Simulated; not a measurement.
# O2HgCs2, PBE: a self-consistent calculation at fixed positions

Program: an electronic-structure code (development build), plane waves with its own PAW datasets. The cell is strained, with displaced atoms. It was generated, and needn't be a real material.

## Input

Lengths are in Å, energies in eV and positions fractional. Keys for the starting density, mixing and convergence are left out.

```yaml
crystal:
  lattice:
    - [-0.037001, 4.292904, -0.08259]
    - [4.290193, -0.037001, 0.032227]
    - [2.072848, 2.265696, -7.120301]
  atoms:
    - { symbol: O, position: [0.138164, 0.13819, 0.732345] }
    - { symbol: O, position: [0.855313, 0.869891, 0.268932] }
    - { symbol: Hg, position: [0.004494, 0.004017, 0.996137] }
    - { symbol: Cs, position: [0.341378, 0.344978, 0.317067] }
    - { symbol: Cs, position: [0.653827, 0.667809, 0.68864] }
kpoints:
  mp_grid: { grid: [5, 5, 3], shift: [0.5, 0.5, 0.5] }
magnetization:
  spin_polarized: false
scf:
  occupations: { method: fermi_dirac }
  lower_state_search: "off"
hamiltonian:
  pseudopotentials: { kind: paw }
  xc: pbe
basis:
  ecutwfc: 420
```

## Result

- Free energy: -26289.7590 eV per cell, -5257.9518 eV per atom (its zero depends on the PAW datasets)
- Energy extrapolated to zero smearing: -26289.7590 eV per cell
- Valence electrons: 50
- k-points at the start of the run: 38
- Spin: not polarised

Electrons near each atom are the smooth valence density's integral over a sphere (radii in Å: O 0.95, Hg 1.40, Cs 1.40). The spheres may overlap, only waves up to 11 Å⁻¹ are summed, and the values aren't ionic charges.

| Atom | Electrons |
|---|---|
| O 1 | 5.66 |
| O 2 | 5.61 |
| Hg 3 | 19.10 |
| Cs 4 | 6.72 |
| Cs 5 | 6.72 |

Long-wave Fourier components of the smooth valence density, as the integral over the cell of the density times exp(-iG·r), in electrons:

| h k l | d, Å | Re | Im |
|---|---|---|---|
| 0 0 1 | 7.091 | 11.1 | 0.52 |
| 1 0 1 | 4.151 | 17.4 | 0.07 |
| 0 1 0 | 4.122 | 17.2 | -0.36 |
| 0 1 1 | 4.089 | 16.8 | 0.10 |
| 1 0 0 | 4.063 | 16.5 | -0.37 |
| 0 0 2 | 3.545 | -1.53 | 0.96 |
| 1 0 2 | 3.239 | 12.5 | 0.02 |
| 0 1 -1 | 3.200 | 12.0 | -0.62 |
| 0 1 2 | 3.154 | 11.7 | 0.06 |
| 1 0 -1 | 3.118 | 11.3 | -0.65 |
| 1 -1 0 | 3.059 | 28.0 | 0.72 |
| 1 1 1 | 3.008 | 27.5 | -0.70 |
| 1 -1 1 | 2.848 | 8.98 | 0.15 |
| 1 1 2 | 2.786 | 9.13 | 0.07 |

This state isn't known to be the ground state.
